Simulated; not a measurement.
# Ba2CoO6W, r2SCAN: a self-consistent calculation at fixed positions

Program: an electronic-structure code (development build), plane waves with its own PAW datasets. The cell is strained, with displaced atoms. It was generated, and needn't be a real material.

## Input

Lengths are in Å, energies in eV and positions fractional. Keys for the starting density, mixing and convergence are left out.

```yaml
crystal:
  lattice:
    - [0.000413, 4.141622, 4.135722]
    - [4.127727, 0.000917, 4.135217]
    - [4.126933, 4.140323, 0.001711]
  atoms:
    - { symbol: Ba, position: [0.263579, 0.243859, 0.251696] }
    - { symbol: Ba, position: [0.763984, 0.734425, 0.761292] }
    - { symbol: Co, position: [0.995658, 0.981624, 0.022172] }
    - { symbol: O, position: [0.674018, 0.259773, 0.290607] }
    - { symbol: O, position: [0.256754, 0.708257, 0.285124] }
    - { symbol: O, position: [0.250573, 0.742914, 0.758287] }
    - { symbol: O, position: [0.733167, 0.274485, 0.73827] }
    - { symbol: O, position: [0.25723, 0.236606, 0.761513] }
    - { symbol: O, position: [0.735959, 0.75508, 0.251867] }
    - { symbol: W, position: [0.4924, 0.476895, 0.523408] }
kpoints:
  mp_grid: { grid: [4, 4, 4], shift: [0.0, 0.0, 0.0] }
magnetization:
  spin_polarized: false
scf:
  occupations: { method: cold, width: 0.0121 }
  lower_state_search: "off"
hamiltonian:
  pseudopotentials: { kind: paw }
  xc: r2scan
basis:
  ecutwfc: 500
```

## Result

- Free energy: -30877.2037 eV per cell, -3087.7204 eV per atom (its zero depends on the PAW datasets)
- Energy extrapolated to zero smearing: -30877.2037 eV per cell
- Valence electrons: 87
- k-points at the start of the run: 36
- Spin: not polarised

Electrons near each atom are the smooth valence density's integral over a sphere (radii in Å: Ba 1.40, Co 1.39, O 0.95, W 1.40). The spheres may overlap, only waves up to 11 Å⁻¹ are summed, and the values aren't ionic charges.

| Atom | Electrons |
|---|---|
| Ba 1 | 7.38 |
| Ba 2 | 7.36 |
| Co 3 | 16.35 |
| O 4 | 5.76 |
| O 5 | 5.71 |
| O 6 | 5.67 |
| O 7 | 5.73 |
| O 8 | 5.71 |
| O 9 | 5.66 |
| W 10 | 13.08 |

Long-wave Fourier components of the smooth valence density, as its integral over the cell times exp(-iG·r), in electrons:

| h k l | d, Å | Re | Im |
|---|---|---|---|
| 1 1 1 | 4.775 | 4.86 | -0.29 |
| 1 0 0 | 4.774 | 0.45 | -0.79 |
| 0 1 0 | 4.773 | 1.95 | 0.20 |
| 0 0 1 | 4.772 | 2.48 | -0.33 |
| 1 0 1 | 4.141 | 23.2 | -0.05 |
| 1 1 0 | 4.135 | 22.3 | 6.76 |
| 0 1 1 | 4.127 | 23.4 | 0.66 |
| 2 1 1 | 2.926 | 15.9 | 2.05 |
| 0 1 -1 | 2.925 | 16.6 | 5.45 |
| 1 -1 0 | 2.923 | 17.6 | -4.70 |
| 1 1 2 | 2.923 | 16.7 | -2.09 |
| 1 2 1 | 2.921 | 16.4 | 2.58 |
| 1 0 -1 | 2.921 | 17.6 | 0.26 |
| 2 1 2 | 2.496 | 8.25 | -0.74 |

This state isn't known to be the ground state.
